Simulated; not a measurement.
# NaScSe2, r2SCAN: a self-consistent calculation at fixed positions

Program: an electronic-structure code (development build), plane waves with its own PAW datasets. The cell matches entry 7062019 of the Crystallography Open Database, at 0.989 times its volume per atom.

## Input

Lengths are in Å, energies in eV and positions fractional. Keys for the starting density, mixing and convergence are left out.

```yaml
crystal:
  lattice:
    - [1.952306, 3.381494, 0.0]
    - [-1.952306, 3.381494, 0.0]
    - [0.0, -2.254326, 6.877153]
  atoms:
    - { symbol: Na, position: [0.0, 0.0, 0.0] }
    - { symbol: Sc, position: [0.5, 0.5, 0.5] }
    - { symbol: Se, position: [0.23958, 0.23958, 0.71874] }
    - { symbol: Se, position: [0.76042, 0.76042, 0.28126] }
kpoints:
  mp_grid: { grid: [5, 5, 3], shift: [0.0, 0.0, 0.0] }
magnetization:
  spin_polarized: false
scf:
  occupations: { method: fermi_dirac }
  lower_state_search: "off"
hamiltonian:
  pseudopotentials: { kind: paw }
  xc: r2scan
basis:
  ecutwfc: 500
```

## Result

- Free energy: -14592.8348 eV per cell, -3648.2087 eV per atom (its zero depends on the PAW datasets)
- Energy extrapolated to zero smearing: -14592.8348 eV per cell
- Valence electrons: 52
- k-points at the start of the run: 24
- Spin: not polarised

Electrons near each atom are the smooth valence density's integral over a sphere (radii in Å: Na 1.40, Sc 1.40, Se 1.40). The spheres may overlap, only waves up to 11 Å⁻¹ are summed, and the values aren't ionic charges.

| Atom | Electrons |
|---|---|
| Na 1 | 8.23 |
| Sc 2 | 9.48 |
| Se 3 | 15.19 |
| Se 4 | 15.19 |

Long-wave Fourier components of the smooth valence density, as its integral over the cell times exp(-iG·r), in electrons:

| h k l | d, Å | Re | Im |
|---|---|---|---|
| 0 0 1 | 6.877 | -7.05 | 0.00 |
| 0 0 2 | 3.439 | -8.08 | 0.00 |
| 1 0 0 | 3.337 | 1.69 | 0.00 |
| 0 1 0 | 3.337 | 1.69 | 0.00 |
| 1 1 -1 | 3.337 | 1.69 | 0.00 |
| 1 0 -1 | 3.213 | -9.29 | 0.00 |
| 0 1 -1 | 3.213 | -9.29 | 0.00 |
| 1 1 0 | 3.213 | -9.29 | 0.00 |
| 1 0 1 | 2.828 | 32.7 | 0.00 |
| 0 1 1 | 2.828 | 32.7 | 0.00 |
| 1 1 -2 | 2.828 | 32.7 | 0.00 |
| 1 0 -2 | 2.615 | 7.15 | 0.00 |
| 0 1 -2 | 2.615 | 7.15 | 0.00 |
| 1 1 1 | 2.615 | 7.15 | 0.00 |

This state isn't known to be the ground state.
